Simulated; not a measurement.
# Ba2Ti2O6, r2SCAN: a self-consistent calculation at fixed positions

Program: an electronic-structure code (development build), plane waves with its own PAW datasets. The cell matches entry 2100858 of the Crystallography Open Database, at 0.967 times its volume per atom.

## Input

Lengths are in Å, energies in eV and positions fractional. Keys for the starting density, mixing and convergence are left out.

```yaml
crystal:
  lattice:
    - [3.95498631, 3.95498631, 0.0]
    - [3.95498631, -3.95498631, 0.0]
    - [0.0, 0.0, 3.9729824]
  atoms:
    - { symbol: Ba, position: [0.0, 0.0, 0.0] }
    - { symbol: Ba, position: [0.5, 0.5, 0.0] }
    - { symbol: Ti, position: [0.0, 0.5, 0.482] }
    - { symbol: Ti, position: [0.5, 0.0, 0.482] }
    - { symbol: O, position: [0.0, 0.5, 0.016] }
    - { symbol: O, position: [0.5, 0.0, 0.016] }
    - { symbol: O, position: [0.25, 0.25, 0.515] }
    - { symbol: O, position: [0.75, 0.75, 0.515] }
    - { symbol: O, position: [0.25, 0.75, 0.515] }
    - { symbol: O, position: [0.75, 0.25, 0.515] }
kpoints:
  mp_grid: { grid: [3, 3, 5], shift: [0.5, 0.5, 0.5] }
magnetization:
  spin_polarized: true
scf:
  occupations: { method: fermi_dirac }
hamiltonian:
  pseudopotentials: { kind: paw }
  xc: r2scan
basis:
  ecutwfc: 500
```

## Result

- Free energy: -20367.5523 eV per cell, -2036.7552 eV per atom (its zero depends on the PAW datasets)
- Energy extrapolated to zero smearing: -20367.5523 eV per cell
- Valence electrons: 80
- k-points at the start of the run: 9
- Spin: collinear, with every site's spin moment under 0.01 μB

Electrons near each atom are the smooth valence density's integral over a sphere (radii in Å: Ba 1.40, Ti 1.40, O 0.95). The spheres may overlap, only waves up to 11 Å⁻¹ are summed, and the values aren't ionic charges.

| Atom | Electrons |
|---|---|
| Ba 1 | 7.46 |
| Ba 2 | 7.46 |
| Ti 3 | 11.89 |
| Ti 4 | 11.89 |
| O 5 | 5.77 |
| O 6 | 5.77 |
| O 7 | 5.77 |
| O 8 | 5.77 |
| O 9 | 5.77 |
| O 10 | 5.77 |

Long-wave Fourier components of the smooth valence density, as its integral over the cell times exp(-iG·r), in electrons:

| h k l | d, Å | Re | Im |
|---|---|---|---|
| 0 0 1 | 3.973 | -16.9 | -1.06 |
| 1 1 0 | 3.955 | -17.0 | 0.00 |
| 1 -1 0 | 3.955 | -17.0 | 0.00 |
| 1 1 1 | 2.803 | 10.8 | 2.45 |
| 1 1 -1 | 2.803 | 10.8 | -2.45 |
| 1 -1 1 | 2.803 | 10.8 | 2.45 |
| 1 -1 -1 | 2.803 | 10.8 | -2.45 |
| 0 2 0 | 2.797 | 10.7 | 0.00 |
| 2 0 0 | 2.797 | 10.7 | 0.00 |
| 0 2 1 | 2.287 | 14.0 | -3.40 |
| 0 2 -1 | 2.287 | 14.0 | 3.40 |
| 2 0 1 | 2.287 | 14.0 | -3.40 |
| 2 0 -1 | 2.287 | 14.0 | 3.40 |
| 0 0 2 | 1.986 | 28.8 | -1.44 |

This state isn't known to be the ground state.
